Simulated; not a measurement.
# Au4Br4Ni, r2SCAN: a self-consistent calculation at fixed positions

Program: an electronic-structure code (development build), plane waves with its own PAW datasets. The cell is a crystal's, with a point defect. It was generated, and needn't be a real material.

## Input

Lengths are in Å, energies in eV and positions fractional. Keys for the starting density, mixing and convergence are left out.

```yaml
crystal:
  lattice:
    - [-3.510697, 3.413309, 4.556537]
    - [3.521836, -3.481653, 4.616158]
    - [3.504463, 3.475419, -4.607802]
  atoms:
    - { symbol: Au, position: [0.992659, 0.981098, 0.995331] }
    - { symbol: Au, position: [0.991046, 0.518564, 0.001573] }
    - { symbol: Au, position: [0.464937, 0.973257, 0.451161] }
    - { symbol: Au, position: [0.999616, 0.982517, 0.46575] }
    - { symbol: Br, position: [0.429722, 0.177637, 0.23626] }
    - { symbol: Br, position: [0.178556, 0.459468, 0.74356] }
    - { symbol: Br, position: [0.545873, 0.809922, 0.731453] }
    - { symbol: Br, position: [0.811759, 0.563293, 0.227975] }
    - { symbol: Ni, position: [0.236358, 0.82235, 0.793715] }
kpoints:
  mp_grid: { grid: [4, 3, 4], shift: [0.5, 0.0, 0.5] }
magnetization:
  spin_polarized: false
scf:
  occupations: { method: fermi_dirac }
  lower_state_search: "off"
hamiltonian:
  pseudopotentials: { kind: paw }
  xc: r2scan
total_charge: 2
basis:
  ecutwfc: 500
```

## Result

- Free energy: -69686.5784 eV per cell, -7742.9532 eV per atom (its zero depends on the PAW datasets)
- Energy extrapolated to zero smearing: -69686.4678 eV per cell
- Valence electrons: 120
- k-points at the start of the run: 24
- Spin: not polarised

Electrons near each atom are the smooth valence density's integral over a sphere (radii in Å: Au 1.40, Br 1.40, Ni 1.38). The spheres may overlap, only waves up to 11 Å⁻¹ are summed, and the values aren't ionic charges.

| Atom | Electrons |
|---|---|
| Au 1 | 17.75 |
| Au 2 | 17.80 |
| Au 3 | 17.73 |
| Au 4 | 17.68 |
| Br 5 | 6.17 |
| Br 6 | 6.10 |
| Br 7 | 6.17 |
| Br 8 | 6.23 |
| Ni 9 | 17.51 |

Long-wave Fourier components of the smooth valence density, as its integral over the cell times exp(-iG·r), in electrons:

| h k l | d, Å | Re | Im |
|---|---|---|---|
| 0 1 0 | 5.584 | 33.5 | 23.9 |
| 1 0 -1 | 5.571 | 12.0 | -1.91 |
| 0 1 -1 | 5.548 | -10.5 | 4.26 |
| 1 0 0 | 5.469 | 28.6 | -18.7 |
| 1 -1 0 | 4.923 | -15.0 | -14.6 |
| 0 0 1 | 4.914 | 5.75 | 7.63 |
| 1 1 -1 | 4.586 | -1.56 | -10.9 |
| 1 -1 -1 | 3.513 | 3.92 | 6.64 |
| 1 -1 1 | 3.444 | -10.3 | -15.6 |
| 0 2 -1 | 3.376 | 17.0 | 9.63 |
| 1 1 -2 | 3.368 | -4.73 | -3.37 |
| 1 1 0 | 3.338 | 4.88 | -5.98 |
| 2 0 -1 | 3.335 | -15.3 | 15.9 |
| 1 -2 0 | 2.972 | 14.5 | 6.86 |

This state isn't known to be the ground state.
